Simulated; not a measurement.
# SnHgK2Se4, a composed functional: a self-consistent calculation at fixed positions

Program: an electronic-structure code (development build), plane waves with its own PAW datasets. The cell is strained, with displaced atoms. It was generated, and needn't be a real material.

## Input

Lengths are in Å, energies in eV and positions fractional. Keys for the starting density, mixing and convergence are left out.

```yaml
crystal:
  lattice:
    - [-4.140522, 3.913592, 3.567078]
    - [3.982386, -3.892846, 3.359409]
    - [4.258828, 4.011152, -3.542994]
  atoms:
    - { symbol: Sn, position: [0.514522, 0.524811, 0.030771] }
    - { symbol: Hg, position: [0.028043, 0.0187, 0.017866] }
    - { symbol: K, position: [0.472127, 0.997505, 0.49875] }
    - { symbol: K, position: [0.010905, 0.475129, 0.493302] }
    - { symbol: Se, position: [0.539347, 0.559187, 0.649484] }
    - { symbol: Se, position: [0.439013, 0.068235, 0.005694] }
    - { symbol: Se, position: [0.933479, 0.917692, 0.327539] }
    - { symbol: Se, position: [0.109084, 0.448921, 0.99033] }
kpoints:
  mp_grid: { grid: [2, 2, 2], shift: [0, 0, 0] }
magnetization:
  spin_polarized: false
scf:
  occupations: { method: fermi_dirac, width: 0.0129 }
hamiltonian:
  pseudopotentials: { kind: paw }
  xc:
    exchange: pbe
    correlation: pbe
    exx: { coeff: 0.389, omega: 0.325 }
basis:
  ecutwfc: 420
```

## Result

The hybrid ran on the mesh above. Its free energy and density were then corrected to a 4×4×3 mesh, by adding the change that a PBE run showed between the two meshes.

- Free energy: -44818.7131 eV per cell, -5602.3391 eV per atom (its zero depends on the PAW datasets)
- Valence electrons: 116
- k-points at the start of the run: 8
- Spin: not polarised

Electrons near each atom are the smooth valence density's integral over a sphere (radii in Å: Sn 1.40, Hg 1.40, K 1.40, Se 1.40). The spheres may overlap, only waves up to 11 Å⁻¹ are summed, and the values aren't ionic charges.

| Atom | Electrons |
|---|---|
| Sn 1 | 12.24 |
| Hg 2 | 18.59 |
| K 3 | 7.84 |
| K 4 | 7.86 |
| Se 5 | 14.98 |
| Se 6 | 14.96 |
| Se 7 | 15.14 |
| Se 8 | 15.09 |

Long-wave Fourier components of the smooth valence density, as its integral over the cell times exp(-iG·r), in electrons:

| h k l | d, Å | Re | Im |
|---|---|---|---|
| 0 0 1 | 5.794 | 27.4 | -5.20 |
| 1 -1 0 | 5.626 | 25.3 | 2.23 |
| 1 0 -1 | 5.420 | 2.90 | 2.19 |
| 1 0 0 | 5.230 | 2.53 | -8.66 |
| 0 1 -1 | 5.194 | 5.09 | 6.32 |
| 0 1 0 | 5.183 | 4.29 | 0.53 |
| 1 -1 -1 | 4.116 | 11.5 | 4.83 |
| 1 -1 1 | 3.961 | 4.50 | -3.77 |
| 1 1 -1 | 3.461 | -12.1 | 1.36 |
| 1 0 -2 | 3.313 | 1.39 | -40.1 |
| 2 -1 -1 | 3.258 | 10.2 | 31.9 |
| 0 1 -2 | 3.219 | 2.66 | -30.0 |
| 0 1 1 | 3.212 | 7.58 | -31.0 |
| 1 0 1 | 3.184 | 6.38 | -32.6 |

This state isn't known to be the ground state.
